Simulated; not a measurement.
# Ni2Br4, B3LYP: a self-consistent calculation at fixed positions

Program: an electronic-structure code (development build), plane waves with its own PAW datasets. The cell is strained, with displaced atoms. It was generated, and needn't be a real material.

## Input

Lengths are in Å, energies in eV and positions fractional. Keys for the starting density, mixing and convergence are left out.

```yaml
crystal:
  lattice:
    - [5.663984, 3.217374, 0.056205]
    - [-1.904238, 3.245509, -0.126724]
    - [2.038183, 0.918893, 6.391957]
  atoms:
    - { symbol: Ni, position: [0.998586, 0.992888, 0.996249] }
    - { symbol: Ni, position: [0.506898, 0.511873, 0.992782] }
    - { symbol: Br, position: [0.244981, 0.500407, 0.758812] }
    - { symbol: Br, position: [0.752832, 0.984346, 0.756279] }
    - { symbol: Br, position: [0.256589, 0.020441, 0.236318] }
    - { symbol: Br, position: [0.755185, 0.520508, 0.221686] }
kpoints:
  mp_grid: { grid: [2, 3, 2], shift: [0, 0, 0] }
magnetization:
  spin_polarized: false
scf:
  occupations: { method: fermi_dirac, width: 0.0175 }
hamiltonian:
  pseudopotentials: { kind: paw }
  xc: b3lyp
basis:
  ecutwfc: 420
```

## Result

The hybrid ran on the mesh above. Its free energy and density were then corrected to a 3×5×3 mesh, by adding the change that a BLYP run showed between the two meshes.

- Free energy: -22868.3422 eV per cell, -3811.3904 eV per atom (its zero depends on the PAW datasets)
- Valence electrons: 64
- k-points at the start of the run: 8
- Spin: not polarised

Electrons near each atom are the smooth valence density's integral over a sphere (radii in Å: Ni 1.38, Br 1.40). The spheres may overlap, only waves up to 11 Å⁻¹ are summed, and the values aren't ionic charges.

| Atom | Electrons |
|---|---|
| Ni 1 | 17.14 |
| Ni 2 | 17.11 |
| Br 3 | 6.04 |
| Br 4 | 6.06 |
| Br 5 | 6.03 |
| Br 6 | 6.08 |

Long-wave Fourier components of the smooth valence density, as the integral over the cell of the density times exp(-iG·r), in electrons:

| h k l | d, Å | Re | Im |
|---|---|---|---|
| 0 0 1 | 6.362 | 35.3 | 1.25 |
| 1 0 0 | 6.133 | 0.25 | 0.86 |
| 1 0 1 | 5.421 | -0.07 | 1.20 |
| 1 0 -1 | 3.820 | 0.15 | 1.16 |
| 0 1 0 | 3.756 | 0.03 | 2.18 |
| 0 1 -1 | 3.333 | 0.09 | 2.09 |
| 1 0 2 | 3.317 | 0.56 | 0.30 |
| 2 0 1 | 3.219 | 27.3 | -0.01 |
| 1 1 0 | 3.216 | 26.4 | -0.82 |
| 1 -1 0 | 3.191 | 28.7 | -0.06 |
| 0 0 2 | 3.181 | 15.4 | 0.88 |
| 1 -1 1 | 3.160 | 15.4 | 0.05 |
| 0 1 1 | 3.145 | -0.68 | 1.36 |
| 2 0 0 | 3.067 | 15.4 | -0.59 |

This state isn't known to be the ground state. Spin polarisation was switched off, and a magnetic state may lie much lower.
